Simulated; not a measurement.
# Fe2F6, r2SCAN: a self-consistent calculation at fixed positions

Program: an electronic-structure code (development build), plane waves with its own PAW datasets. The cell is strained, with displaced atoms. It was generated, and needn't be a real material.

## Input

Lengths are in Å, energies in eV and positions fractional. Keys for the starting density, mixing and convergence are left out.

```yaml
crystal:
  lattice:
    - [2.6056, -4.54418, 0.043511]
    - [-2.64078, 1.451434, 4.566564]
    - [-2.563722, -4.520001, 0.100957]
  atoms:
    - { symbol: Fe, position: [0.964121, 0.956442, 0.001027] }
    - { symbol: Fe, position: [0.991177, 0.474372, 0.506571] }
    - { symbol: F, position: [0.93733, 0.292037, 0.797138] }
    - { symbol: F, position: [0.110363, 0.241922, 0.228611] }
    - { symbol: F, position: [0.487039, 0.214767, 0.67339] }
    - { symbol: F, position: [0.107001, 0.751409, 0.167318] }
    - { symbol: F, position: [0.902617, 0.730302, 0.755978] }
    - { symbol: F, position: [0.516731, 0.746613, 0.325858] }
kpoints:
  mp_grid: { grid: [5, 4, 4], shift: [0.0, 0.5, 0.5] }
magnetization:
  spin_polarized: false
scf:
  occupations: { method: cold, width: 0.0421 }
  lower_state_search: "off"
hamiltonian:
  pseudopotentials: { kind: paw }
  xc: r2scan
basis:
  ecutwfc: 500
```

## Result

- Free energy: -13826.9956 eV per cell, -1728.3744 eV per atom (its zero depends on the PAW datasets)
- Energy extrapolated to zero smearing: -13826.9953 eV per cell
- Valence electrons: 74
- k-points at the start of the run: 40
- Spin: not polarised

Electrons near each atom are the smooth valence density's integral over a sphere (radii in Å: Fe 1.40, F 0.96). The spheres may overlap, only waves up to 11 Å⁻¹ are summed, and the values aren't ionic charges.

| Atom | Electrons |
|---|---|
| Fe 1 | 16.20 |
| Fe 2 | 16.84 |
| F 3 | 6.83 |
| F 4 | 6.67 |
| F 5 | 6.70 |
| F 6 | 6.70 |
| F 7 | 6.73 |
| F 8 | 6.75 |

Long-wave Fourier components of the smooth valence density, as its integral over the cell times exp(-iG·r), in electrons:

| h k l | d, Å | Re | Im |
|---|---|---|---|
| 0 1 0 | 4.559 | -1.11 | 1.78 |
| 1 0 1 | 4.342 | -1.82 | 2.45 |
| 1 -1 0 | 4.286 | -0.49 | -0.22 |
| 0 0 1 | 4.206 | 0.24 | 0.99 |
| 0 1 1 | 3.803 | 32.6 | 4.15 |
| 1 0 0 | 3.758 | 32.1 | 1.74 |
| 1 -1 1 | 3.723 | 33.8 | -5.96 |
| 1 1 1 | 2.772 | 13.5 | 3.53 |
| 1 -2 0 | 2.729 | 14.5 | -7.90 |
| 0 1 -1 | 2.672 | 11.5 | 6.76 |
| 2 -1 1 | 2.619 | 8.76 | 1.79 |
| 1 0 2 | 2.596 | 6.86 | 0.54 |
| 1 -1 -1 | 2.584 | 9.00 | 0.89 |
| 0 2 1 | 2.370 | -1.12 | 4.62 |

This state isn't known to be the ground state.
